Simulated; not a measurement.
# Mg2P4S8, a composed functional: a self-consistent calculation at fixed positions

Program: an electronic-structure code (development build), plane waves with its own PAW datasets. The cell is a slab in vacuum. It was generated, and needn't be a real material.

## Input

Lengths are in Å, energies in eV and positions fractional. Keys for the starting density, mixing and convergence are left out.

```yaml
crystal:
  lattice:
    - [7.604454, 0.0, 0.0]
    - [-3.739032, -6.313645, 0.0]
    - [0.0, 0.0, 21.79282664]
  atoms:
    - { symbol: Mg, position: [0.089447, 0.909582, 0.42806788] }
    - { symbol: Mg, position: [0.431034, 0.588296, 0.50110599] }
    - { symbol: P, position: [0.919139, 0.559809, 0.60516167] }
    - { symbol: P, position: [0.408013, 0.050304, 0.60740975] }
    - { symbol: P, position: [0.906533, 0.053048, 0.6099634] }
    - { symbol: P, position: [0.747689, 0.234026, 0.46394491] }
    - { symbol: S, position: [0.57538, 0.91891, 0.53751477] }
    - { symbol: S, position: [0.430086, 0.079925, 0.39208578] }
    - { symbol: S, position: [0.591086, 0.388649, 0.53593157] }
    - { symbol: S, position: [0.067663, 0.889508, 0.54748877] }
    - { symbol: S, position: [0.069321, 0.384558, 0.53686433] }
    - { symbol: S, position: [0.909095, 0.547715, 0.39251005] }
    - { symbol: S, position: [0.418697, 0.579285, 0.3900366] }
    - { symbol: S, position: [0.906004, 0.080616, 0.39357915] }
kpoints:
  mp_grid: { grid: [3, 3, 1], shift: [0.5, 0.5, 0.0] }
magnetization:
  spin_polarized: false
scf:
  occupations: { method: fermi_dirac }
  lower_state_search: "off"
hamiltonian:
  pseudopotentials: { kind: paw }
  xc: { exchange: r2scan, correlation: pbe }
efield:
  axis: 3
  dipole_correction: true
  amplitude: -0.069
basis:
  ecutwfc: 500
```

## Result

- Free energy: -14128.1844 eV per cell, -1009.1560 eV per atom (its zero depends on the PAW datasets)
- Energy extrapolated to zero smearing: -14127.9358 eV per cell
- Valence electrons: 88
- k-points at the start of the run: 5
- Spin: not polarised

Electrons near each atom are the smooth valence density's integral over a sphere (radii in Å: Mg 1.40, P 1.39, S 1.32). The spheres may overlap, only waves up to 11 Å⁻¹ are summed, and the values aren't ionic charges.

| Atom | Electrons |
|---|---|
| Mg 1 | 9.09 |
| Mg 2 | 9.19 |
| P 3 | 3.92 |
| P 4 | 3.91 |
| P 5 | 3.88 |
| P 6 | 4.04 |
| S 7 | 5.26 |
| S 8 | 5.05 |
| S 9 | 5.16 |
| S 10 | 5.16 |
| S 11 | 5.13 |
| S 12 | 5.07 |
| S 13 | 4.91 |
| S 14 | 5.06 |

Long-wave Fourier components of the smooth valence density, as its integral over the cell times exp(-iG·r), in electrons:

| h k l | d, Å | Re | Im |
|---|---|---|---|
| 0 0 1 | 21.793 | -76.2 | -5.35 |
| 0 0 2 | 10.896 | 47.0 | 7.52 |
| 0 0 3 | 7.264 | -14.6 | -5.04 |
| 1 0 0 | 6.543 | 2.53 | -0.89 |
| 1 -1 0 | 6.486 | -0.09 | -2.77 |
| 0 1 0 | 6.314 | 4.12 | 2.71 |
| 1 0 1 | 6.267 | -2.98 | 0.78 |
| 1 0 -1 | 6.267 | 0.75 | 1.60 |
| 1 -1 1 | 6.216 | -1.35 | -0.13 |
| 1 -1 -1 | 6.216 | 0.31 | 3.17 |
| 0 1 1 | 6.064 | -1.24 | -3.05 |
| 0 1 -1 | 6.064 | -3.78 | -2.58 |
| 1 0 2 | 5.609 | 0.45 | -0.19 |
| 1 0 -2 | 5.609 | -5.58 | -3.40 |

This state isn't known to be the ground state.
